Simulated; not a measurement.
# Br, r2SCAN: a self-consistent calculation at fixed positions

Program: an electronic-structure code (development build), plane waves with its own PAW datasets. The system is an isolated atom, molecule or cluster in a periodic box.

## Input

Lengths are in Å, energies in eV and positions fractional. Keys for the starting density, mixing and convergence are left out.

```yaml
crystal:
  lattice:
    - [10.514648, 0.0, 0.0]
    - [0.0, 9.631845, 0.0]
    - [0.0, 0.0, 9.28607]
  atoms:
    - { symbol: Br, position: [0.255867, 0.075596, 0.087572] }
kpoints:
  mp_grid: { grid: [1, 1, 1], shift: [0.0, 0.0, 0.0] }
magnetization:
  spin_polarized: false
scf:
  occupations: { method: fermi_dirac }
  lower_state_search: "off"
hamiltonian:
  pseudopotentials: { kind: paw }
  xc: r2scan
basis:
  ecutwfc: 500
```

## Result

- Free energy: -2791.2794 eV per cell, -2791.2794 eV per atom (its zero depends on the PAW datasets)
- Energy extrapolated to zero smearing: -2791.1442 eV per cell
- Valence electrons: 7
- k-points at the start of the run: 1
- Spin: not polarised

Electrons near each atom are the smooth valence density's integral over a sphere (radii in Å: Br 1.40). The spheres may overlap, only waves up to 11 Å⁻¹ are summed, and the values aren't ionic charges.

| Atom | Electrons |
|---|---|
| Br 1 | 5.72 |

Long-wave Fourier components of the smooth valence density, as its integral over the cell times exp(-iG·r), in electrons:

| h k l | d, Å | Re | Im |
|---|---|---|---|
| 1 0 0 | 10.515 | -0.24 | -6.48 |
| 0 1 0 | 9.632 | 5.68 | -2.92 |
| 0 0 1 | 9.286 | 5.41 | -3.32 |
| 1 1 0 | 7.102 | -2.90 | -5.16 |
| 1 -1 0 | 7.102 | 2.51 | -5.36 |
| 1 0 1 | 6.960 | -3.26 | -4.90 |
| 1 0 -1 | 6.960 | 2.89 | -5.12 |
| 0 1 1 | 6.685 | 3.01 | -4.95 |
| 0 1 -1 | 6.685 | 5.78 | 0.44 |
| 1 1 1 | 5.641 | -4.70 | -2.62 |
| 1 1 -1 | 5.641 | 0.21 | -5.37 |
| 1 -1 1 | 5.641 | -0.60 | -5.34 |
| 1 -1 -1 | 5.641 | 4.49 | -2.96 |
| 2 0 0 | 5.257 | -5.15 | 0.38 |

This state isn't known to be the ground state.
